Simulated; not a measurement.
# Au6Sn2, PBE: a self-consistent calculation at fixed positions

Program: an electronic-structure code (development build), plane waves with its own PAW datasets. The cell is a known structure type with other elements put in, then strained and with its atoms displaced. It was generated, and needn't be a real material.

## Input

Lengths are in Å, energies in eV and positions fractional. Keys for the starting density, mixing and convergence are left out.

```yaml
crystal:
  lattice:
    - [5.793391, 0.072355, 0.020482]
    - [0.05856, 4.703312, -0.073408]
    - [0.018051, -0.079935, 4.94804]
  atoms:
    - { symbol: Au, position: [0.03816, 0.529781, 0.670519] }
    - { symbol: Au, position: [0.506622, 0.014364, 0.351655] }
    - { symbol: Sn, position: [0.00722, 0.012977, 0.317182] }
    - { symbol: Sn, position: [0.501048, 0.489282, 0.673683] }
    - { symbol: Au, position: [0.241781, 0.075118, 0.838288] }
    - { symbol: Au, position: [0.728885, 0.0128, 0.848178] }
    - { symbol: Au, position: [0.751197, 0.494995, 0.192407] }
    - { symbol: Au, position: [0.240563, 0.475754, 0.15235] }
kpoints:
  mp_grid: { grid: [3, 4, 4], shift: [0.5, 0.0, 0.5] }
magnetization:
  spin_polarized: false
scf:
  occupations: { method: fermi_dirac }
  lower_state_search: "off"
hamiltonian:
  pseudopotentials: { kind: paw }
  xc: pbe
basis:
  ecutwfc: 420
```

## Result

- Free energy: -90941.8197 eV per cell, -11367.7275 eV per atom (its zero depends on the PAW datasets)
- Energy extrapolated to zero smearing: -90941.7717 eV per cell
- Valence electrons: 142
- k-points at the start of the run: 24
- Spin: not polarised

Electrons near each atom are the smooth valence density's integral over a sphere (radii in Å: Au 1.40, Sn 1.40). The spheres may overlap, only waves up to 11 Å⁻¹ are summed, and the values aren't ionic charges.

| Atom | Electrons |
|---|---|
| Au 1 | 18.07 |
| Au 2 | 18.03 |
| Sn 3 | 12.41 |
| Sn 4 | 12.49 |
| Au 5 | 18.25 |
| Au 6 | 18.00 |
| Au 7 | 18.00 |
| Au 8 | 18.20 |

Long-wave Fourier components of the smooth valence density, as its integral over the cell times exp(-iG·r), in electrons:

| h k l | d, Å | Re | Im |
|---|---|---|---|
| 1 0 0 | 5.792 | -0.70 | -3.77 |
| 0 0 1 | 4.946 | 5.41 | -0.46 |
| 0 1 0 | 4.700 | -1.35 | -11.2 |
| 1 0 1 | 3.776 | 7.23 | 2.90 |
| 1 0 -1 | 3.747 | -2.95 | -4.92 |
| 1 1 0 | 3.695 | -15.9 | 7.70 |
| 1 -1 0 | 3.606 | -3.59 | 1.17 |
| 0 1 -1 | 3.463 | -0.23 | -10.2 |
| 0 1 1 | 3.354 | 1.13 | 0.40 |
| 1 1 -1 | 2.989 | 7.21 | 3.53 |
| 1 -1 1 | 2.955 | 5.19 | 5.39 |
| 1 1 1 | 2.932 | -5.56 | -2.43 |
| 2 0 0 | 2.896 | -7.76 | -12.4 |
| 1 -1 -1 | 2.874 | 9.60 | 2.56 |

This state isn't known to be the ground state.
